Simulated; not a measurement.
# Sr2Cu3S2O2, PBE: a self-consistent calculation at fixed positions

Program: an electronic-structure code (development build), plane waves with its own PAW datasets. The cell is a slab in vacuum. It was generated, and needn't be a real material.

## Input

Lengths are in Å, energies in eV and positions fractional. Keys for the starting density, mixing and convergence are left out.

```yaml
crystal:
  lattice:
    - [4.019748, 0.0, 0.0]
    - [1.955641, -9.37389, 0.0]
    - [0.0, 0.0, 20.21827703]
  atoms:
    - { symbol: Sr, position: [0.570057, 0.879089, 0.53364582] }
    - { symbol: Sr, position: [0.390948, 0.22532, 0.49926034] }
    - { symbol: Cu, position: [0.992934, 0.012371, 0.42041169] }
    - { symbol: S, position: [0.145671, 0.680067, 0.45409529] }
    - { symbol: S, position: [0.767209, 0.415083, 0.57958831] }
    - { symbol: Cu, position: [0.204496, 0.567525, 0.56565992] }
    - { symbol: Cu, position: [0.739004, 0.526761, 0.46700897] }
    - { symbol: O, position: [0.972597, 0.040293, 0.51540337] }
    - { symbol: O, position: [0.49712, 0.010547, 0.42341493] }
kpoints:
  mp_grid: { grid: [5, 2, 1], shift: [0.0, 0.0, 0.0] }
magnetization:
  spin_polarized: false
scf:
  occupations: { method: cold, width: 0.0461 }
  lower_state_search: "off"
hamiltonian:
  pseudopotentials: { kind: paw }
  xc: pbe
efield:
  axis: 3
  dipole_correction: true
basis:
  ecutwfc: 420
```

## Result

- Free energy: -29905.1751 eV per cell, -3322.7972 eV per atom (its zero depends on the PAW datasets)
- Energy extrapolated to zero smearing: -29905.1732 eV per cell
- Valence electrons: 101
- k-points at the start of the run: 6
- Spin: not polarised

Electrons near each atom are the smooth valence density's integral over a sphere (radii in Å: Sr 1.40, Cu 1.40, S 1.32, O 0.95). The spheres may overlap, only waves up to 11 Å⁻¹ are summed, and the values aren't ionic charges.

| Atom | Electrons |
|---|---|
| Sr 1 | 8.06 |
| Sr 2 | 8.03 |
| Cu 3 | 18.58 |
| S 4 | 5.22 |
| S 5 | 5.24 |
| Cu 6 | 18.27 |
| Cu 7 | 18.26 |
| O 8 | 5.60 |
| O 9 | 5.58 |

Long-wave Fourier components of the smooth valence density, as its integral over the cell times exp(-iG·r), in electrons:

| h k l | d, Å | Re | Im |
|---|---|---|---|
| 0 0 1 | 20.218 | -93.7 | -4.46 |
| 0 0 2 | 10.109 | 73.7 | 7.86 |
| 0 1 0 | 9.374 | -4.39 | 6.88 |
| 0 1 1 | 8.504 | 3.46 | -20.7 |
| 0 1 -1 | 8.504 | 6.38 | 7.89 |
| 0 1 2 | 6.874 | -3.53 | 28.9 |
| 0 1 -2 | 6.874 | -9.02 | -18.9 |
| 0 0 3 | 6.739 | -46.5 | -9.40 |
| 0 1 3 | 5.472 | 4.19 | -28.3 |
| 0 1 -3 | 5.472 | 11.4 | 23.0 |
| 0 0 4 | 5.055 | 18.5 | 8.80 |
| 0 2 0 | 4.687 | 47.0 | -19.1 |
| 0 2 1 | 4.566 | -44.3 | 11.0 |
| 0 2 -1 | 4.566 | -41.1 | 24.7 |

This state isn't known to be the ground state.
